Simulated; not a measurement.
# Hg2Cl4Cs2Ru, r2SCAN: a self-consistent calculation at fixed positions

Program: an electronic-structure code (development build), plane waves with its own PAW datasets. The cell is a known structure type with other elements put in, then strained and with its atoms displaced. It was generated, and needn't be a real material.

## Input

Lengths are in Å, energies in eV and positions fractional. Keys for the starting density, mixing and convergence are left out.

```yaml
crystal:
  lattice:
    - [-3.944479, 3.943166, 4.341934]
    - [3.945356, -3.946188, 4.345468]
    - [3.946305, 3.948014, -4.344673]
  atoms:
    - { symbol: Hg, position: [0.345099, 0.348503, 0.996228] }
    - { symbol: Hg, position: [0.647186, 0.646695, 0.997219] }
    - { symbol: Cl, position: [0.196276, 0.205862, 0.394108] }
    - { symbol: Cl, position: [0.19831, 0.798752, 0.00074] }
    - { symbol: Cl, position: [0.798747, 0.801573, 0.605374] }
    - { symbol: Cl, position: [0.797946, 0.193231, 0.989594] }
    - { symbol: Cs, position: [0.754128, 0.250332, 0.501547] }
    - { symbol: Cs, position: [0.251801, 0.756257, 0.5015] }
    - { symbol: Ru, position: [0.99768, 0.999996, 0.999017] }
kpoints:
  mp_grid: { grid: [3, 3, 3], shift: [0.0, 0.0, 0.0] }
magnetization:
  spin_polarized: false
scf:
  occupations: { method: fermi_dirac }
  lower_state_search: "off"
hamiltonian:
  pseudopotentials: { kind: paw }
  xc: r2scan
basis:
  ecutwfc: 500
```

## Result

- Free energy: -49261.6412 eV per cell, -5473.5157 eV per atom (its zero depends on the PAW datasets)
- Energy extrapolated to zero smearing: -49261.5392 eV per cell
- Valence electrons: 102
- k-points at the start of the run: 14
- Spin: not polarised

Electrons near each atom are the smooth valence density's integral over a sphere (radii in Å: Hg 1.40, Cl 1.28, Cs 1.40, Ru 1.40). The spheres may overlap, only waves up to 11 Å⁻¹ are summed, and the values aren't ionic charges.

| Atom | Electrons |
|---|---|
| Hg 1 | 18.56 |
| Hg 2 | 18.56 |
| Cl 3 | 6.37 |
| Cl 4 | 6.34 |
| Cl 5 | 6.37 |
| Cl 6 | 6.38 |
| Cs 7 | 6.68 |
| Cs 8 | 6.68 |
| Ru 9 | 15.57 |

Long-wave Fourier components of the smooth valence density, as its integral over the cell times exp(-iG·r), in electrons:

| h k l | d, Å | Re | Im |
|---|---|---|---|
| 0 1 -1 | 5.843 | 0.51 | -0.08 |
| 0 1 0 | 5.842 | 0.77 | -0.29 |
| 1 0 -1 | 5.841 | 1.34 | 0.02 |
| 1 0 0 | 5.839 | 1.01 | -0.20 |
| 0 0 1 | 5.581 | 38.0 | 1.25 |
| 1 -1 0 | 5.579 | 37.8 | 1.06 |
| 1 1 -1 | 4.344 | 12.9 | 0.20 |
| 1 -1 -1 | 3.946 | 35.8 | -0.10 |
| 1 -1 1 | 3.946 | 35.7 | 0.63 |
| 1 1 -2 | 3.429 | 11.8 | -0.24 |
| 0 2 -1 | 3.428 | 11.6 | -0.92 |
| 1 1 0 | 3.427 | 11.2 | -0.12 |
| 2 0 -1 | 3.426 | 11.2 | 0.09 |
| 0 1 -2 | 3.271 | -10.3 | 0.40 |

This state isn't known to be the ground state.
